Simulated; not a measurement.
# LaIn, PBEsol with spin-orbit coupling: a self-consistent calculation at fixed positions

Program: an electronic-structure code (development build), plane waves with its own PAW datasets. The cell is a known structure type with other elements put in, then strained and with its atoms displaced. It was generated, and needn't be a real material.

## Input

Lengths are in Å, energies in eV and positions fractional. Keys for the starting density, mixing and convergence are left out.

```yaml
crystal:
  lattice:
    - [0.037843, 3.372743, 3.346847]
    - [3.179405, 0.10725, 3.27744]
    - [3.211205, 3.335136, 0.075451]
  atoms:
    - { symbol: La, position: [0.004685, 0.962068, 0.983233] }
    - { symbol: In, position: [0.629002, 0.520542, 0.393684] }
kpoints:
  mp_grid: { grid: [5, 5, 5], shift: [0.0, 0.5, 0.5] }
magnetization:
  noncollinear: true
  spin_orbit: true
scf:
  occupations: { method: gaussian, width: 0.0586 }
hamiltonian:
  pseudopotentials: { kind: paw_fr }
  xc: pbesol
basis:
  ecutwfc: 420
```

## Result

- Free energy: -11693.2349 eV per cell, -5846.6174 eV per atom (its zero depends on the PAW datasets)
- Energy extrapolated to zero smearing: -11693.2312 eV per cell
- Valence electrons: 24
- k-points at the start of the run: 63
- Spin: spinor wavefunctions, with every site's spin moment under 0.01 μB

Electrons near each atom are the smooth valence density's integral over a sphere (radii in Å: La 1.40, In 1.40). The spheres may overlap, only waves up to 11 Å⁻¹ are summed, and the values aren't ionic charges.

| Atom | Electrons |
|---|---|
| La 1 | 8.24 |
| In 2 | 11.63 |

Long-wave Fourier components of the smooth valence density, as its integral over the cell times exp(-iG·r), in electrons:

| h k l | d, Å | Re | Im |
|---|---|---|---|
| 1 1 1 | 3.834 | -3.42 | 4.21 |
| 1 0 0 | 3.775 | -0.67 | 6.42 |
| 0 0 1 | 3.721 | -1.60 | -5.00 |
| 0 1 0 | 3.673 | -3.60 | 2.43 |
| 1 0 1 | 3.297 | 12.6 | -0.82 |
| 1 1 0 | 3.272 | 9.11 | -5.71 |
| 0 1 1 | 3.176 | 10.8 | 5.50 |
| 2 1 1 | 2.375 | 5.12 | -4.47 |
| 1 1 2 | 2.312 | 7.35 | 3.13 |
| 1 2 1 | 2.280 | 7.04 | -1.00 |
| 1 0 -1 | 2.278 | 2.73 | -5.85 |
| 0 1 -1 | 2.273 | 6.11 | -3.70 |
| 1 -1 0 | 2.263 | 6.42 | -4.07 |
| 2 1 2 | 2.017 | -2.93 | 2.51 |

This state isn't known to be the ground state.
